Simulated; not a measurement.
# HfGa3, PBE: a self-consistent calculation at fixed positions

Program: an electronic-structure code (development build), plane waves with its own PAW datasets. The cell is strained, with displaced atoms. It was generated, and needn't be a real material.

## Input

Lengths are in Å, energies in eV and positions fractional. Keys for the starting density, mixing and convergence are left out.

```yaml
crystal:
  lattice:
    - [-0.00607, 3.988493, -0.000823]
    - [3.97972, -0.00607, -0.005797]
    - [1.99357, 1.992169, -4.630884]
  atoms:
    - { symbol: Hf, position: [0.018729, 0.026294, 0.954008] }
    - { symbol: Ga, position: [0.448567, 0.483222, 0.032832] }
    - { symbol: Ga, position: [0.742746, 0.222451, 0.500022] }
    - { symbol: Ga, position: [0.217163, 0.774409, 0.497183] }
kpoints:
  mp_grid: { grid: [5, 5, 4], shift: [0.0, 0.5, 0.0] }
magnetization:
  spin_polarized: false
scf:
  occupations: { method: fermi_dirac, width: 0.1315 }
  lower_state_search: "off"
hamiltonian:
  pseudopotentials: { kind: paw }
  xc: pbe
basis:
  ecutwfc: 420
```

## Result

- Free energy: -27071.7159 eV per cell, -6767.9290 eV per atom (its zero depends on the PAW datasets)
- Energy extrapolated to zero smearing: -27071.6811 eV per cell
- Valence electrons: 65
- k-points at the start of the run: 51
- Spin: not polarised

Electrons near each atom are the smooth valence density's integral over a sphere (radii in Å: Hf 1.40, Ga 1.40). The spheres may overlap, only waves up to 11 Å⁻¹ are summed, and the values aren't ionic charges.

| Atom | Electrons |
|---|---|
| Hf 1 | 23.91 |
| Ga 2 | 12.10 |
| Ga 3 | 12.04 |
| Ga 4 | 12.04 |

Long-wave Fourier components of the smooth valence density, as its integral over the cell times exp(-iG·r), in electrons:

| h k l | d, Å | Re | Im |
|---|---|---|---|
| 0 0 1 | 4.628 | 9.45 | 3.73 |
| 1 0 1 | 3.663 | 7.48 | 1.90 |
| 1 0 0 | 3.662 | 11.4 | -5.29 |
| 0 1 1 | 3.660 | 6.28 | 3.36 |
| 0 1 0 | 3.652 | 12.5 | -4.23 |
| 1 -1 0 | 2.821 | 8.24 | 0.70 |
| 1 1 1 | 2.813 | 7.82 | -0.49 |
| 0 1 2 | 2.442 | 8.20 | 8.41 |
| 1 0 2 | 2.441 | 6.80 | 7.49 |
| 1 0 -1 | 2.440 | 5.51 | -10.0 |
| 0 1 -1 | 2.435 | 2.89 | -8.93 |
| 1 -1 -1 | 2.411 | 36.7 | 1.42 |
| 1 -1 1 | 2.407 | 36.9 | 6.82 |
| 1 1 2 | 2.406 | 37.4 | 6.77 |

This state isn't known to be the ground state.
